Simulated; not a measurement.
# SnI3Be, a composed functional: a self-consistent calculation at fixed positions

Program: an electronic-structure code (development build), plane waves with its own PAW datasets. The cell is a known structure type with other elements put in, then strained and with its atoms displaced. It was generated, and needn't be a real material.

## Input

Lengths are in Å, energies in eV and positions fractional. Keys for the starting density, mixing and convergence are left out.

```yaml
crystal:
  lattice:
    - [6.054362, 0.000622, -0.004488]
    - [0.000622, 6.048872, -0.003923]
    - [-0.004488, -0.003923, 6.089833]
  atoms:
    - { symbol: Sn, position: [0.481572, 0.497303, 0.516946] }
    - { symbol: I, position: [0.024872, 0.486883, 0.484079] }
    - { symbol: I, position: [0.51101, 0.98377, 0.526571] }
    - { symbol: I, position: [0.478808, 0.451868, 0.031914] }
    - { symbol: Be, position: [0.000702, 0.974711, 0.063341] }
kpoints:
  mp_grid: { grid: [3, 3, 3], shift: [0.5, 0.0, 0.0] }
magnetization:
  spin_polarized: false
scf:
  occupations: { method: gaussian, width: 0.0255 }
  lower_state_search: "off"
hamiltonian:
  pseudopotentials: { kind: paw }
  xc: { exchange: r2scan, correlation: pbe }
basis:
  ecutwfc: 500
```

## Result

- Free energy: -28712.1029 eV per cell, -5742.4206 eV per atom (its zero depends on the PAW datasets)
- Energy extrapolated to zero smearing: -28712.0994 eV per cell
- Valence electrons: 67
- k-points at the start of the run: 14
- Spin: not polarised

Electrons near each atom are the smooth valence density's integral over a sphere (radii in Å: Sn 1.40, I 1.40, Be 1.31). The spheres may overlap, only waves up to 11 Å⁻¹ are summed, and the values aren't ionic charges.

| Atom | Electrons |
|---|---|
| Sn 1 | 12.00 |
| I 2 | 15.09 |
| I 3 | 15.08 |
| I 4 | 15.08 |
| Be 5 | 0.89 |

Long-wave Fourier components of the smooth valence density, as its integral over the cell times exp(-iG·r), in electrons:

| h k l | d, Å | Re | Im |
|---|---|---|---|
| 0 0 1 | 6.090 | -25.2 | -1.19 |
| 1 0 0 | 6.054 | -25.1 | -4.59 |
| 0 1 0 | 6.049 | -24.5 | -4.09 |
| 1 0 -1 | 4.297 | -1.18 | 2.85 |
| 0 1 -1 | 4.294 | -0.13 | -8.21 |
| 1 0 1 | 4.290 | -2.34 | -1.60 |
| 0 1 1 | 4.289 | -2.18 | 0.76 |
| 1 1 0 | 4.280 | -3.21 | 7.42 |
| 1 -1 0 | 4.279 | -1.65 | 3.97 |
| 1 1 -1 | 3.505 | 23.2 | 5.17 |
| 1 -1 -1 | 3.501 | 25.1 | -5.21 |
| 1 -1 1 | 3.501 | 24.0 | -9.69 |
| 1 1 1 | 3.498 | 25.2 | 1.05 |
| 0 0 2 | 3.045 | 37.3 | -7.32 |

This state isn't known to be the ground state.
